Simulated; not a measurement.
# CeTe3V, PBE: a self-consistent calculation at fixed positions

Program: an electronic-structure code (development build), plane waves with its own PAW datasets. The cell is a slab in vacuum. It was generated, and needn't be a real material.

## Input

Lengths are in Å, energies in eV and positions fractional. Keys for the starting density, mixing and convergence are left out.

```yaml
crystal:
  lattice:
    - [7.066286, 0.0, 0.0]
    - [0.011724, 4.955069, 0.0]
    - [0.0, 0.0, 14.698127]
  atoms:
    - { symbol: Ce, position: [0.390701, 0.039752, 0.18274] }
    - { symbol: Te, position: [0.111421, 0.499598, 0.039377] }
    - { symbol: Te, position: [0.887943, 0.952441, 0.190489] }
    - { symbol: Te, position: [0.621112, 0.512249, 0.051393] }
    - { symbol: V, position: [0.858111, 0.494258, 0.185368] }
kpoints:
  mp_grid: { grid: [3, 4, 1], shift: [0.0, 0.5, 0.0] }
magnetization:
  spin_polarized: false
scf:
  occupations: { method: fermi_dirac }
  lower_state_search: "off"
hamiltonian:
  pseudopotentials: { kind: paw }
  xc: pbe
basis:
  ecutwfc: 420
```

## Result

- Free energy: -30426.9745 eV per cell, -6085.3949 eV per atom (its zero depends on the PAW datasets)
- Energy extrapolated to zero smearing: -30426.6832 eV per cell
- Valence electrons: 73
- k-points at the start of the run: 6
- Spin: not polarised

Electrons near each atom are the smooth valence density's integral over a sphere (radii in Å: Ce 1.40, Te 1.40, V 1.40). The spheres may overlap, only waves up to 11 Å⁻¹ are summed, and the values aren't ionic charges.

| Atom | Electrons |
|---|---|
| Ce 1 | 9.20 |
| Te 2 | 13.99 |
| Te 3 | 14.31 |
| Te 4 | 14.06 |
| V 5 | 12.26 |

Long-wave Fourier components of the smooth valence density, as its integral over the cell times exp(-iG·r), in electrons:

| h k l | d, Å | Re | Im |
|---|---|---|---|
| 0 0 1 | 14.698 | 45.4 | -45.2 |
| 0 0 2 | 7.349 | -0.94 | -41.5 |
| 1 0 0 | 7.066 | 11.5 | 13.1 |
| 1 0 1 | 6.369 | 16.8 | -4.78 |
| 1 0 -1 | 6.369 | -7.77 | 14.3 |
| 1 0 2 | 5.094 | 2.73 | -14.8 |
| 1 0 -2 | 5.094 | -15.9 | -3.00 |
| 0 1 0 | 4.955 | -16.4 | 2.41 |
| 0 0 3 | 4.899 | -12.7 | -7.70 |
| 0 1 1 | 4.695 | -19.1 | 0.16 |
| 0 1 -1 | 4.695 | -22.5 | 2.39 |
| 0 1 2 | 4.108 | -24.1 | 6.90 |
| 0 1 -2 | 4.108 | -26.7 | -7.95 |
| 1 1 0 | 4.061 | -6.81 | -2.00 |

This state isn't known to be the ground state.
